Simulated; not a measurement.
# N4Be3Ca2, PBE: a self-consistent calculation at fixed positions

Program: an electronic-structure code (development build), plane waves with its own PAW datasets. The cell is a crystal's, with a point defect. It was generated, and needn't be a real material.

## Input

Lengths are in Å, energies in eV and positions fractional. Keys for the starting density, mixing and convergence are left out.

```yaml
crystal:
  lattice:
    - [-2.867848, 2.846278, 3.550255]
    - [2.834073, -2.826138, 3.50667]
    - [2.859579, 2.817869, -3.533974]
  atoms:
    - { symbol: "N", position: [0.327725, 0.855424, 0.140354] }
    - { symbol: "N", position: [0.820245, 0.680114, 0.505402] }
    - { symbol: "N", position: [0.680436, 0.194851, 0.875121] }
    - { symbol: "N", position: [0.162396, 0.325042, 0.495316] }
    - { symbol: Be, position: [0.901146, 0.389119, 0.264436] }
    - { symbol: Be, position: [0.127891, 0.608515, 0.761546] }
    - { symbol: Be, position: [0.614402, 0.861444, 0.503292] }
    - { symbol: Ca, position: [0.246077, 0.248953, 0.018661] }
    - { symbol: Ca, position: [0.719689, 0.730536, 0.98914] }
kpoints:
  mp_grid: { grid: [4, 4, 5], shift: [0.5, 0.5, 0.5] }
magnetization:
  spin_polarized: false
scf:
  occupations: { method: fermi_dirac }
  lower_state_search: "off"
hamiltonian:
  pseudopotentials: { kind: paw }
  xc: pbe
basis:
  ecutwfc: 420
```

## Result

- Free energy: -5452.2011 eV per cell, -605.8001 eV per atom (its zero depends on the PAW datasets)
- Energy extrapolated to zero smearing: -5452.1103 eV per cell
- Valence electrons: 46
- k-points at the start of the run: 40
- Spin: not polarised

Electrons near each atom are the smooth valence density's integral over a sphere (radii in Å: N 1.02, Be 1.31, Ca 1.40). The spheres may overlap, only waves up to 11 Å⁻¹ are summed, and the values aren't ionic charges.

| Atom | Electrons |
|---|---|
| N 1 | 4.78 |
| N 2 | 4.92 |
| N 3 | 4.76 |
| N 4 | 4.80 |
| Be 5 | 3.84 |
| Be 6 | 3.64 |
| Be 7 | 3.07 |
| Ca 8 | 8.48 |
| Ca 9 | 8.46 |

Long-wave Fourier components of the smooth valence density, as its integral over the cell times exp(-iG·r), in electrons:

| h k l | d, Å | Re | Im |
|---|---|---|---|
| 1 0 -1 | 4.452 | -1.23 | -0.83 |
| 1 0 0 | 4.429 | -0.14 | 0.73 |
| 0 1 0 | 4.410 | -1.47 | 0.11 |
| 0 1 -1 | 4.405 | 2.50 | -0.39 |
| 1 -1 0 | 4.021 | 8.47 | 0.94 |
| 0 0 1 | 4.010 | 10.0 | -0.59 |
| 1 1 -1 | 3.528 | 5.43 | -3.12 |
| 1 -1 -1 | 2.847 | 2.42 | -0.74 |
| 1 -1 1 | 2.832 | 2.20 | -0.81 |
| 2 0 -1 | 2.667 | -13.3 | -1.47 |
| 1 1 -2 | 2.652 | -11.6 | -2.93 |
| 1 1 0 | 2.645 | -13.1 | -2.63 |
| 0 2 -1 | 2.638 | -12.8 | -0.51 |
| 2 -1 -1 | 2.404 | -7.12 | -1.02 |

This state isn't known to be the ground state.
